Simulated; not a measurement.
# Zn13W, PBE: a self-consistent calculation at fixed positions

Program: an electronic-structure code (development build), plane waves with its own PAW datasets. The cell is a known structure type with other elements put in, then strained and with its atoms displaced. It was generated, and needn't be a real material.

## Input

Lengths are in Å, energies in eV and positions fractional. Keys for the starting density, mixing and convergence are left out.

```yaml
crystal:
  lattice:
    - [3.571437, 3.813445, 4.348157]
    - [3.678887, -3.77032, 4.21079]
    - [3.048709, -0.11627, -4.269983]
  atoms:
    - { symbol: Zn, position: [0.983475, 0.01964, 0.993104] }
    - { symbol: W, position: [0.029095, 0.008065, 0.566784] }
    - { symbol: Zn, position: [0.590418, 0.612943, 0.922783] }
    - { symbol: Zn, position: [0.411069, 0.363254, 0.070656] }
    - { symbol: Zn, position: [0.215519, 0.213591, 0.323095] }
    - { symbol: Zn, position: [0.768853, 0.837845, 0.584536] }
    - { symbol: Zn, position: [0.400389, 0.73055, 0.234794] }
    - { symbol: Zn, position: [0.149974, 0.663456, 0.717268] }
    - { symbol: Zn, position: [0.635295, 0.249754, 0.657173] }
    - { symbol: Zn, position: [0.770751, 0.371667, 0.332802] }
    - { symbol: Zn, position: [0.399525, 0.025243, 0.826135] }
    - { symbol: Zn, position: [0.992901, 0.69874, 0.233157] }
    - { symbol: Zn, position: [0.635445, 0.019765, 0.222075] }
    - { symbol: Zn, position: [0.053859, 0.33562, 0.844448] }
kpoints:
  mp_grid: { grid: [3, 3, 4], shift: [0.0, 0.5, 0.5] }
magnetization:
  spin_polarized: false
scf:
  occupations: { method: fermi_dirac }
  lower_state_search: "off"
hamiltonian:
  pseudopotentials: { kind: paw }
  xc: pbe
basis:
  ecutwfc: 420
```

## Result

- Free energy: -53527.4760 eV per cell, -3823.3911 eV per atom (its zero depends on the PAW datasets)
- Energy extrapolated to zero smearing: -53527.4003 eV per cell
- Valence electrons: 170
- k-points at the start of the run: 18
- Spin: not polarised

Electrons near each atom are the smooth valence density's integral over a sphere (radii in Å: Zn 1.40, W 1.40). The spheres may overlap, only waves up to 11 Å⁻¹ are summed, and the values aren't ionic charges.

| Atom | Electrons |
|---|---|
| Zn 1 | 11.70 |
| W 2 | 12.77 |
| Zn 3 | 11.40 |
| Zn 4 | 11.59 |
| Zn 5 | 11.26 |
| Zn 6 | 11.63 |
| Zn 7 | 11.35 |
| Zn 8 | 11.52 |
| Zn 9 | 11.44 |
| Zn 10 | 11.30 |
| Zn 11 | 11.53 |
| Zn 12 | 11.44 |
| Zn 13 | 11.66 |
| Zn 14 | 11.49 |

Long-wave Fourier components of the smooth valence density, as its integral over the cell times exp(-iG·r), in electrons:

| h k l | d, Å | Re | Im |
|---|---|---|---|
| 0 1 0 | 6.225 | 13.6 | -5.14 |
| 1 0 0 | 6.210 | 4.78 | 1.60 |
| 1 1 0 | 5.437 | 7.12 | 7.25 |
| 0 0 1 | 5.082 | 6.80 | -1.90 |
| 1 0 -1 | 4.325 | -16.2 | -19.9 |
| 1 1 -1 | 4.272 | -2.45 | -8.52 |
| 0 1 -1 | 4.154 | -11.0 | -5.73 |
| 1 -1 0 | 3.789 | 7.93 | -1.30 |
| 0 1 1 | 3.751 | -7.88 | 2.86 |
| 1 0 1 | 3.631 | -10.1 | -5.27 |
| 1 1 1 | 3.328 | 0.03 | -4.63 |
| 1 2 0 | 3.273 | -14.6 | 9.65 |
| 2 1 0 | 3.267 | -0.91 | 12.4 |
| 0 2 0 | 3.112 | -11.4 | -2.50 |

This state isn't known to be the ground state.
